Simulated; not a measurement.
# NC2H7, a composed functional: a self-consistent calculation at fixed positions

Program: an electronic-structure code (development build), plane waves with its own PAW datasets. The system is an isolated atom, molecule or cluster in a periodic box.

## Input

Lengths are in Å, energies in eV and positions fractional. Keys for the starting density, mixing and convergence are left out.

```yaml
crystal:
  lattice:
    - [14.593932, 0.0, 0.0]
    - [0.0, 14.058066, 0.0]
    - [0.0, 0.0, 15.16665]
  atoms:
    - { symbol: "N", position: [0.516166373, 0.552570349, 0.495062026] }
    - { symbol: C, position: [0.547042426, 0.505757179, 0.577039146] }
    - { symbol: C, position: [0.468983257, 0.483840472, 0.4441602] }
    - { symbol: H, position: [0.567875455, 0.579460599, 0.457170591] }
    - { symbol: H, position: [0.585244907, 0.555528923, 0.608150248] }
    - { symbol: H, position: [0.594902133, 0.449052451, 0.563246733] }
    - { symbol: H, position: [0.492869951, 0.479626318, 0.610199306] }
    - { symbol: H, position: [0.508788162, 0.420539401, 0.43795252] }
    - { symbol: H, position: [0.439272174, 0.509128077, 0.389800694] }
    - { symbol: H, position: [0.405097867, 0.452481469, 0.482669668] }
kpoints:
  mp_grid: { grid: [1, 1, 1], shift: [0.0, 0.0, 0.0] }
magnetization:
  spin_polarized: false
scf:
  occupations: { method: fermi_dirac }
  lower_state_search: "off"
hamiltonian:
  pseudopotentials: { kind: paw }
  xc:
    exchange: { pbe: { weight: 1.0, kappa: 0.831, mu: 0.1441 } }
    correlation: lda
basis:
  ecutwfc: 420
```

## Result

- Free energy: -1004.3840 eV per cell, -100.4384 eV per atom (its zero depends on the PAW datasets)
- Energy extrapolated to zero smearing: -1004.3840 eV per cell
- Valence electrons: 20
- k-points at the start of the run: 1
- Spin: not polarised

Electrons near each atom are the smooth valence density's integral over a sphere (radii in Å: N 1.02, C 1.06, H 0.66). The spheres may overlap, only waves up to 11 Å⁻¹ are summed, and the values aren't ionic charges.

| Atom | Electrons |
|---|---|
| N 1 | 5.53 |
| C 2 | 4.88 |
| C 3 | 4.85 |
| H 4 | 0.97 |
| H 5 | 0.99 |
| H 6 | 0.91 |
| H 7 | 0.99 |
| H 8 | 0.92 |
| H 9 | 1.01 |
| H 10 | 0.79 |

Long-wave Fourier components of the smooth valence density, as its integral over the cell times exp(-iG·r), in electrons:

| h k l | d, Å | Re | Im |
|---|---|---|---|
| 0 0 1 | 15.167 | -18.1 | 0.60 |
| 1 0 0 | 14.594 | -18.7 | 1.36 |
| 0 1 0 | 14.058 | -18.9 | 1.05 |
| 1 0 1 | 10.516 | 15.5 | -1.65 |
| 1 0 -1 | 10.516 | 18.4 | -0.71 |
| 0 1 1 | 10.310 | 16.8 | -1.66 |
| 0 1 -1 | 10.310 | 17.3 | -0.42 |
| 1 1 0 | 10.125 | 17.1 | -2.29 |
| 1 -1 0 | 10.125 | 18.2 | -0.20 |
| 1 1 1 | 8.421 | -13.9 | 2.62 |
| 1 1 -1 | 8.421 | -17.1 | 1.60 |
| 1 -1 1 | 8.421 | -15.3 | 0.51 |
| 1 -1 -1 | 8.421 | -17.6 | -0.45 |
| 0 0 2 | 7.583 | 13.2 | -0.66 |

This state isn't known to be the ground state.
